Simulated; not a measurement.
# Y2Rh2, HSE06: a self-consistent calculation at fixed positions

Program: an electronic-structure code (development build), plane waves with its own PAW datasets. The cell is a known structure type with other elements put in, then strained and with its atoms displaced. It was generated, and needn't be a real material.

## Input

Lengths are in Å, energies in eV and positions fractional. Keys for the starting density, mixing and convergence are left out.

```yaml
crystal:
  lattice:
    - [4.30968, 0.024962, 0.090712]
    - [0.024962, 4.326423, 0.072503]
    - [0.085723, 0.068516, 4.057689]
  atoms:
    - { symbol: "Y", position: [0.009648, 0.492188, 0.507801] }
    - { symbol: "Y", position: [0.492031, 0.027393, 0.500809] }
    - { symbol: Rh, position: [0.011159, 0.021775, 0.003187] }
    - { symbol: Rh, position: [0.487744, 0.494301, 0.008702] }
kpoints:
  mp_grid: { grid: [3, 3, 3], shift: [0, 0, 0] }
magnetization:
  spin_polarized: false
scf:
  occupations: { method: fermi_dirac }
hamiltonian:
  pseudopotentials: { kind: paw }
  xc: hse06
basis:
  ecutwfc: 420
```

## Result

The hybrid ran on the mesh above. Its free energy and density were then corrected to a 4×4×5 mesh, by adding the change that a PBE run showed between the two meshes.

- Free energy: -20514.0381 eV per cell, -5128.5095 eV per atom (its zero depends on the PAW datasets)
- Valence electrons: 56
- k-points at the start of the run: 14
- Spin: not polarised

Electrons near each atom are the smooth valence density's integral over a sphere (radii in Å: Y 1.40, Rh 1.40). The spheres may overlap, only waves up to 11 Å⁻¹ are summed, and the values aren't ionic charges.

| Atom | Electrons |
|---|---|
| Y 1 | 9.06 |
| Y 2 | 9.06 |
| Rh 3 | 16.35 |
| Rh 4 | 16.35 |

Long-wave Fourier components of the smooth valence density, as its integral over the cell times exp(-iG·r), in electrons:

| h k l | d, Å | Re | Im |
|---|---|---|---|
| 0 1 0 | 4.324 | -0.22 | -3.99 |
| 1 0 0 | 4.307 | 0.00 | -2.82 |
| 0 0 1 | 4.053 | 12.4 | -0.61 |
| 1 1 0 | 3.068 | 10.9 | -0.30 |
| 1 -1 0 | 3.036 | 11.3 | 0.58 |
| 1 0 1 | 3.015 | -0.01 | -0.39 |
| 0 1 1 | 3.008 | -0.05 | -0.55 |
| 0 1 -1 | 2.909 | 0.02 | -0.85 |
| 1 0 -1 | 2.892 | 0.07 | -1.56 |
| 1 1 1 | 2.511 | 26.0 | -2.28 |
| 1 -1 1 | 2.437 | 25.1 | 0.51 |
| 1 -1 -1 | 2.423 | 24.9 | 2.22 |
| 1 1 -1 | 2.385 | 24.3 | -0.46 |
| 0 2 0 | 2.162 | 21.1 | -2.28 |

This state isn't known to be the ground state.
